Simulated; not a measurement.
# Cl4Se4, a composed functional: a self-consistent calculation at fixed positions

Program: an electronic-structure code (development build), plane waves with its own PAW datasets. The cell is a known structure type with other elements put in, at an estimated volume. It was generated, and needn't be a real material.

## Input

Lengths are in Å, energies in eV and positions fractional. Keys for the starting density, mixing and convergence are left out.

```yaml
crystal:
  lattice:
    - [-13.622269, 0.0, 0.0]
    - [0.0, -3.427278, 2.648213]
    - [0.0, 3.427278, 2.648213]
  atoms:
    - { symbol: Cl, position: [0.83814, 0.94333, 0.05667] }
    - { symbol: Cl, position: [0.16186, 0.05667, 0.94333] }
    - { symbol: Cl, position: [0.66186, 0.44333, 0.55667] }
    - { symbol: Cl, position: [0.33814, 0.55667, 0.44333] }
    - { symbol: Se, position: [0.9532, 0.1903, 0.4087] }
    - { symbol: Se, position: [0.0468, 0.4087, 0.1903] }
    - { symbol: Se, position: [0.5468, 0.6903, 0.9087] }
    - { symbol: Se, position: [0.4532, 0.9087, 0.6903] }
kpoints:
  mp_grid: { grid: [2, 4, 4], shift: [0.0, 0.5, 0.5] }
magnetization:
  spin_polarized: false
scf:
  occupations: { method: fermi_dirac, width: 0.0812 }
  lower_state_search: "off"
hamiltonian:
  pseudopotentials: { kind: paw }
  xc: { exchange: b88, correlation: pbe }
basis:
  ecutwfc: 420
```

## Result

- Free energy: -26253.8145 eV per cell, -3281.7268 eV per atom (its zero depends on the PAW datasets)
- Energy extrapolated to zero smearing: -26253.8145 eV per cell
- Valence electrons: 92
- k-points at the start of the run: 12
- Spin: not polarised

Electrons near each atom are the smooth valence density's integral over a sphere (radii in Å: Cl 1.28, Se 1.40). The spheres may overlap, only waves up to 11 Å⁻¹ are summed, and the values aren't ionic charges.

| Atom | Electrons |
|---|---|
| Cl 1 | 6.18 |
| Cl 2 | 6.18 |
| Cl 3 | 6.18 |
| Cl 4 | 6.18 |
| Se 5 | 15.45 |
| Se 6 | 15.45 |
| Se 7 | 15.45 |
| Se 8 | 15.45 |

Long-wave Fourier components of the smooth valence density, as the integral over the cell of the density times exp(-iG·r), in electrons:

| h k l | d, Å | Re | Im |
|---|---|---|---|
| 2 0 0 | 6.811 | 37.4 | 0.00 |
| 1 0 1 | 4.006 | -2.06 | -35.3 |
| 1 0 -1 | 4.006 | -2.06 | 35.3 |
| 1 1 0 | 4.006 | -2.06 | -35.3 |
| 1 -1 0 | 4.006 | -2.06 | 35.3 |
| 2 0 1 | 3.569 | 0.22 | -15.7 |
| 2 0 -1 | 3.569 | -0.22 | -15.7 |
| 2 1 0 | 3.569 | -0.22 | 15.7 |
| 2 -1 0 | 3.569 | 0.22 | 15.7 |
| 0 1 -1 | 3.427 | 21.6 | 0.00 |
| 4 0 0 | 3.406 | 8.15 | 0.00 |
| 1 1 -1 | 3.324 | -21.7 | 0.00 |
| 1 -1 1 | 3.324 | 21.7 | 0.00 |
| 3 0 1 | 3.080 | -20.1 | -20.6 |

This state isn't known to be the ground state.
